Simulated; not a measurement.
# NiTiSn, a composed functional: a self-consistent calculation at fixed positions

Program: an electronic-structure code (development build), plane waves with its own PAW datasets. The cell matches entry 1523922 of the Crystallography Open Database, at 0.981 times its volume per atom.

## Input

Lengths are in Å, energies in eV and positions fractional. Keys for the starting density, mixing and convergence are left out.

```yaml
crystal:
  lattice:
    - [0.0, 2.951173, 2.951173]
    - [2.951173, 0.0, 2.951173]
    - [2.951173, 2.951173, 0.0]
  atoms:
    - { symbol: Ni, position: [0.0, 0.0, 0.0], spin: 2.0 }
    - { symbol: Ti, position: [0.25, 0.25, 0.25], spin: 1.0 }
    - { symbol: Sn, position: [0.5, 0.5, 0.5] }
kpoints:
  mp_grid: { grid: [5, 5, 5], shift: [0, 0, 0] }
magnetization:
  spin_polarized: true
scf:
  occupations: { method: cold, width: 0.181 }
hamiltonian:
  pseudopotentials: { kind: paw }
  xc:
    exchange: pbe
    correlation: pbe
    exx: { coeff: 0.342, omega: 0.177 }
basis:
  ecutwfc: 420
```

## Result

- Free energy: -14364.9738 eV per cell, -4788.3246 eV per atom (its zero depends on the PAW datasets)
- Energy extrapolated to zero smearing: -14364.9760 eV per cell
- Valence electrons: 44
- k-points at the start of the run: 10
- Spin: collinear
- Total spin moment of the cell: about 1.1 μB

Electrons near each atom are the smooth valence density's integral over a sphere (radii in Å: Ni 1.38, Ti 1.40, Sn 1.40). The spheres may overlap, only waves up to 11 Å⁻¹ are summed, and the values aren't ionic charges. The spin moments are the program's own, from other spheres that don't overlap.

| Atom | Electrons | Spin moment, μB |
|---|---|---|
| Ni 1 | 17.59 | 0.96 |
| Ti 2 | 11.31 | 0.10 |
| Sn 3 | 12.75 | 0.02 |

Long-wave Fourier components of the smooth valence density, as its integral over the cell times exp(-iG·r), in electrons:

| h k l | d, Å | Re | Im |
|---|---|---|---|
| 0 0 1 | 3.408 | 5.31 | -7.91 |
| 0 1 0 | 3.408 | 5.31 | -7.91 |
| 1 0 0 | 3.408 | 5.31 | -7.91 |
| 1 1 1 | 3.408 | 5.31 | 7.91 |
| 0 1 1 | 2.951 | 14.4 | 0.00 |
| 1 0 1 | 2.951 | 14.3 | 0.00 |
| 1 1 0 | 2.951 | 14.4 | 0.00 |
| 0 1 -1 | 2.087 | 21.4 | 0.00 |
| 1 0 -1 | 2.087 | 21.5 | 0.00 |
| 1 1 2 | 2.087 | 21.4 | 0.00 |
| 1 -1 0 | 2.087 | 21.4 | 0.00 |
| 1 2 1 | 2.087 | 21.5 | 0.00 |
| 2 1 1 | 2.087 | 21.4 | 0.00 |
| 0 1 2 | 1.780 | 5.15 | 4.01 |

This state isn't known to be the ground state.
